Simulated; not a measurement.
# Sr5Cl10, r2SCAN: a self-consistent calculation at fixed positions

Program: an electronic-structure code (development build), plane waves with its own PAW datasets. The cell is a slab in vacuum. It was generated, and needn't be a real material.

## Input

Lengths are in Å, energies in eV and positions fractional. Keys for the starting density, mixing and convergence are left out.

```yaml
crystal:
  lattice:
    - [5.256599, 0.0, 0.0]
    - [2.519514, -4.16059, 0.0]
    - [0.0, 0.0, 32.031679]
  atoms:
    - { symbol: Sr, position: [0.167631, 0.169069, 0.046034] }
    - { symbol: Sr, position: [0.493576, 0.452962, 0.194735] }
    - { symbol: Sr, position: [0.84453, 0.845294, 0.312797] }
    - { symbol: Sr, position: [0.045055, 0.238514, 0.437369] }
    - { symbol: Sr, position: [0.449853, 0.580981, 0.568678] }
    - { symbol: Cl, position: [0.530258, 0.434382, 0.097995] }
    - { symbol: Cl, position: [0.879204, 0.777116, 0.215793] }
    - { symbol: Cl, position: [0.11443, 0.206951, 0.360548] }
    - { symbol: Cl, position: [0.391562, 0.561129, 0.478239] }
    - { symbol: Cl, position: [0.694293, 0.923502, 0.604331] }
    - { symbol: Cl, position: [0.857101, 0.802482, 0.033638] }
    - { symbol: Cl, position: [0.157121, 0.164682, 0.163145] }
    - { symbol: Cl, position: [0.406844, 0.48626, 0.278331] }
    - { symbol: Cl, position: [0.724249, 0.867734, 0.417407] }
    - { symbol: Cl, position: [0.039526, 0.226303, 0.535082] }
kpoints:
  mp_grid: { grid: [4, 4, 1], shift: [0.5, 0.5, 0.0] }
magnetization:
  spin_polarized: false
scf:
  occupations: { method: fermi_dirac }
  lower_state_search: "off"
hamiltonian:
  pseudopotentials: { kind: paw }
  xc: r2scan
basis:
  ecutwfc: 500
```

## Result

- Free energy: -28649.6838 eV per cell, -1909.9789 eV per atom (its zero depends on the PAW datasets)
- Energy extrapolated to zero smearing: -28649.6838 eV per cell
- Valence electrons: 120
- k-points at the start of the run: 8
- Spin: not polarised

Electrons near each atom are the smooth valence density's integral over a sphere (radii in Å: Sr 1.40, Cl 1.28). The spheres may overlap, only waves up to 11 Å⁻¹ are summed, and the values aren't ionic charges.

| Atom | Electrons |
|---|---|
| Sr 1 | 7.92 |
| Sr 2 | 7.99 |
| Sr 3 | 7.92 |
| Sr 4 | 8.06 |
| Sr 5 | 7.96 |
| Cl 6 | 6.21 |
| Cl 7 | 6.29 |
| Cl 8 | 6.31 |
| Cl 9 | 6.26 |
| Cl 10 | 6.24 |
| Cl 11 | 6.27 |
| Cl 12 | 6.25 |
| Cl 13 | 6.31 |
| Cl 14 | 6.28 |
| Cl 15 | 6.27 |

Long-wave Fourier components of the smooth valence density, as its integral over the cell times exp(-iG·r), in electrons:

| h k l | d, Å | Re | Im |
|---|---|---|---|
| 0 0 1 | 32.032 | -22.5 | -50.0 |
| 0 0 2 | 16.016 | 16.4 | -16.2 |
| 0 0 3 | 10.677 | -6.70 | -0.84 |
| 0 0 4 | 8.008 | 2.89 | -12.0 |
| 0 0 5 | 6.406 | 14.7 | -7.68 |
| 0 0 6 | 5.339 | -7.20 | -11.5 |
| 0 0 7 | 4.576 | 6.24 | -22.3 |
| 1 0 0 | 4.496 | 3.24 | -0.71 |
| 1 0 1 | 4.453 | -1.67 | -6.66 |
| 1 0 -1 | 4.453 | 1.75 | 2.93 |
| 1 1 0 | 4.391 | 0.48 | 1.60 |
| 1 1 1 | 4.351 | 4.15 | 4.33 |
| 1 1 -1 | 4.351 | -7.95 | 4.97 |
| 1 0 2 | 4.329 | 3.14 | 8.42 |

This state isn't known to be the ground state.
